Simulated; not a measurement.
# Mg4Au4Eu4, a composed functional: a self-consistent calculation at fixed positions

Program: an electronic-structure code (development build), plane waves with its own PAW datasets. The cell is a known structure type with other elements put in, at an estimated volume. It was generated, and needn't be a real material.

## Input

Lengths are in Å, energies in eV and positions fractional. Keys for the starting density, mixing and convergence are left out.

```yaml
crystal:
  lattice:
    - [7.641629, 0.0, 0.0]
    - [0.0, 4.46293, 0.0]
    - [0.0, 0.0, 8.781209]
  atoms:
    - { symbol: Mg, position: [0.1368, 0.25, 0.0623] }
    - { symbol: Mg, position: [0.3632, 0.75, 0.5623] }
    - { symbol: Mg, position: [0.6368, 0.25, 0.4377] }
    - { symbol: Mg, position: [0.8632, 0.75, 0.9377] }
    - { symbol: Au, position: [0.2748, 0.25, 0.37819] }
    - { symbol: Au, position: [0.2252, 0.75, 0.87819] }
    - { symbol: Au, position: [0.7748, 0.25, 0.12181] }
    - { symbol: Au, position: [0.7252, 0.75, 0.62181] }
    - { symbol: Eu, position: [0.0298, 0.25, 0.67711] }
    - { symbol: Eu, position: [0.4702, 0.75, 0.17711] }
    - { symbol: Eu, position: [0.5298, 0.25, 0.82289] }
    - { symbol: Eu, position: [0.9702, 0.75, 0.32289] }
kpoints:
  mp_grid: { grid: [3, 4, 2], shift: [0.0, 0.5, 0.5] }
magnetization:
  spin_polarized: false
scf:
  occupations: { method: fermi_dirac, width: 0.1326 }
  lower_state_search: "off"
hamiltonian:
  pseudopotentials: { kind: paw }
  xc: { exchange: rpw86, correlation: lda }
basis:
  ecutwfc: 420
```

## Result

- Free energy: -96663.5661 eV per cell, -8055.2972 eV per atom (its zero depends on the PAW datasets)
- Energy extrapolated to zero smearing: -96662.4184 eV per cell
- Valence electrons: 184
- k-points at the start of the run: 4
- Spin: not polarised

Electrons near each atom are the smooth valence density's integral over a sphere (radii in Å: Mg 1.40, Au 1.40, Eu 1.40). The spheres may overlap, only waves up to 11 Å⁻¹ are summed, and the values aren't ionic charges.

| Atom | Electrons |
|---|---|
| Mg 1 | 9.00 |
| Mg 2 | 9.00 |
| Mg 3 | 9.00 |
| Mg 4 | 9.00 |
| Au 5 | 17.92 |
| Au 6 | 17.92 |
| Au 7 | 17.92 |
| Au 8 | 17.92 |
| Eu 9 | 14.76 |
| Eu 10 | 14.76 |
| Eu 11 | 14.76 |
| Eu 12 | 14.76 |

Long-wave Fourier components of the smooth valence density, as its integral over the cell times exp(-iG·r), in electrons:

| h k l | d, Å | Re | Im |
|---|---|---|---|
| 1 0 1 | 5.764 | 4.30 | 0.00 |
| 1 0 -1 | 5.764 | 4.30 | 0.00 |
| 0 0 2 | 4.391 | -4.80 | 0.00 |
| 0 1 1 | 3.979 | -9.43 | 0.00 |
| 0 1 -1 | 3.979 | 9.43 | 0.00 |
| 2 0 0 | 3.821 | -15.0 | 0.00 |
| 1 0 2 | 3.807 | 31.7 | 0.00 |
| 1 0 -2 | 3.807 | -31.7 | 0.00 |
| 1 1 1 | 3.529 | 20.2 | 0.00 |
| 1 1 -1 | 3.529 | 20.2 | 0.00 |
| 1 -1 1 | 3.529 | -20.2 | 0.00 |
| 1 -1 -1 | 3.529 | -20.2 | 0.00 |
| 2 0 1 | 3.503 | 14.2 | 0.00 |
| 2 0 -1 | 3.503 | -14.2 | 0.00 |

This state isn't known to be the ground state.
